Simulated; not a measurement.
# Sn4C12Se8Tl4Au2P2, r2SCAN: a self-consistent calculation at fixed positions

Program: an electronic-structure code (development build), plane waves with its own PAW datasets. The cell is a stack of two films. It was generated, and needn't be a real material.

## Input

Lengths are in Å, energies in eV and positions fractional. Keys for the starting density, mixing and convergence are left out.

```yaml
crystal:
  lattice:
    - [6.514393, -0.00678, 0.003005]
    - [-0.007789, 7.486658, -0.004236]
    - [0.006551, -0.008039, 14.151503]
  atoms:
    - { symbol: Sn, position: [0.33397, 0.050095, 0.07796] }
    - { symbol: Sn, position: [0.097626, 0.555896, 0.072365] }
    - { symbol: Sn, position: [0.826199, 0.164795, 0.168433] }
    - { symbol: Sn, position: [0.589615, 0.669536, 0.169167] }
    - { symbol: C, position: [0.489724, 0.211707, 0.205228] }
    - { symbol: C, position: [0.936172, 0.710726, 0.208907] }
    - { symbol: C, position: [0.987212, 0.009666, 0.043514] }
    - { symbol: C, position: [0.442344, 0.506838, 0.042504] }
    - { symbol: C, position: [0.129817, 0.015113, 0.202841] }
    - { symbol: C, position: [0.304486, 0.779816, 0.109839] }
    - { symbol: C, position: [0.633755, 0.205777, 0.046451] }
    - { symbol: C, position: [0.797263, 0.44425, 0.137459] }
    - { symbol: C, position: [0.804451, 0.707655, 0.044083] }
    - { symbol: C, position: [0.631957, 0.942152, 0.136782] }
    - { symbol: C, position: [0.29902, 0.511168, 0.201347] }
    - { symbol: C, position: [0.130077, 0.26739, 0.108974] }
    - { symbol: Se, position: [0.908228, 0.24935, 0.869948] }
    - { symbol: Se, position: [0.195599, 0.742162, 0.549629] }
    - { symbol: Se, position: [0.194039, 0.25674, 0.549588] }
    - { symbol: Se, position: [0.912268, 0.768415, 0.871233] }
    - { symbol: Tl, position: [0.457158, 0.004261, 0.818953] }
    - { symbol: Tl, position: [0.643804, 0.500263, 0.606406] }
    - { symbol: Se, position: [0.406057, 0.003737, 0.369143] }
    - { symbol: Se, position: [0.80557, 0.504178, 0.354465] }
    - { symbol: Au, position: [0.053899, 0.257435, 0.712051] }
    - { symbol: Au, position: [0.057284, 0.750602, 0.709036] }
    - { symbol: P, position: [0.365057, 0.001928, 0.525813] }
    - { symbol: P, position: [0.744117, 0.50974, 0.899865] }
    - { symbol: Tl, position: [0.88813, 0.001126, 0.39155] }
    - { symbol: Tl, position: [0.307977, 0.508112, 0.331072] }
    - { symbol: Se, position: [0.636832, 0.008873, 0.601474] }
    - { symbol: Se, position: [0.473504, 0.499168, 0.819829] }
kpoints:
  mp_grid: { grid: [3, 3, 2], shift: [0.0, 0.0, 0.0] }
magnetization:
  spin_polarized: false
scf:
  occupations: { method: fermi_dirac }
  lower_state_search: "off"
hamiltonian:
  pseudopotentials: { kind: paw }
  xc: r2scan
total_charge: 1
basis:
  ecutwfc: 500
```

## Result

- Free energy: -144629.0545 eV per cell, -4519.6580 eV per atom (its zero depends on the PAW datasets)
- Energy extrapolated to zero smearing: -144628.8302 eV per cell
- Valence electrons: 331
- k-points at the start of the run: 10
- Spin: not polarised

Electrons near each atom are the smooth valence density's integral over a sphere (radii in Å: Sn 1.40, C 1.06, Se 1.40, Tl 1.40, Au 1.40, P 1.39). The spheres may overlap, only waves up to 11 Å⁻¹ are summed, and the values aren't ionic charges.

| Atom | Electrons |
|---|---|
| Sn 1 | 12.68 |
| Sn 2 | 12.49 |
| Sn 3 | 12.69 |
| Sn 4 | 12.65 |
| C 5 | 3.20 |
| C 6 | 3.14 |
| C 7 | 3.18 |
| C 8 | 3.16 |
| C 9 | 3.25 |
| C 10 | 3.56 |
| C 11 | 3.29 |
| C 12 | 3.46 |
| C 13 | 3.28 |
| C 14 | 3.54 |
| C 15 | 3.75 |
| C 16 | 3.47 |
| Se 17 | 15.06 |
| Se 18 | 15.09 |
| Se 19 | 15.09 |
| Se 20 | 15.05 |
| Tl 21 | 11.08 |
| Tl 22 | 11.09 |
| Se 23 | 14.97 |
| Se 24 | 14.69 |
| Au 25 | 17.83 |
| Au 26 | 17.83 |
| P 27 | 5.16 |
| P 28 | 4.82 |
| Tl 29 | 11.13 |
| Tl 30 | 11.52 |
| Se 31 | 15.17 |
| Se 32 | 15.09 |

Long-wave Fourier components of the smooth valence density, as its integral over the cell times exp(-iG·r), in electrons:

| h k l | d, Å | Re | Im |
|---|---|---|---|
| 0 0 1 | 14.152 | 2.96 | 5.77 |
| 0 1 0 | 7.487 | 0.40 | -0.10 |
| 0 0 2 | 7.076 | -19.2 | -27.6 |
| 0 1 -1 | 6.621 | -14.5 | 0.72 |
| 0 1 1 | 6.614 | -11.4 | 0.29 |
| 1 0 0 | 6.514 | 18.8 | -5.60 |
| 1 0 1 | 5.920 | 10.0 | 42.8 |
| 1 0 -1 | 5.915 | 1.14 | -4.03 |
| 0 1 -2 | 5.145 | 15.5 | 7.71 |
| 0 1 2 | 5.139 | 14.6 | -6.92 |
| 1 -1 0 | 4.920 | -10.7 | -3.56 |
| 1 1 0 | 4.909 | -6.03 | -8.90 |
| 1 0 2 | 4.795 | -24.2 | -13.8 |
| 1 0 -2 | 4.790 | 15.5 | -13.6 |

This state isn't known to be the ground state.
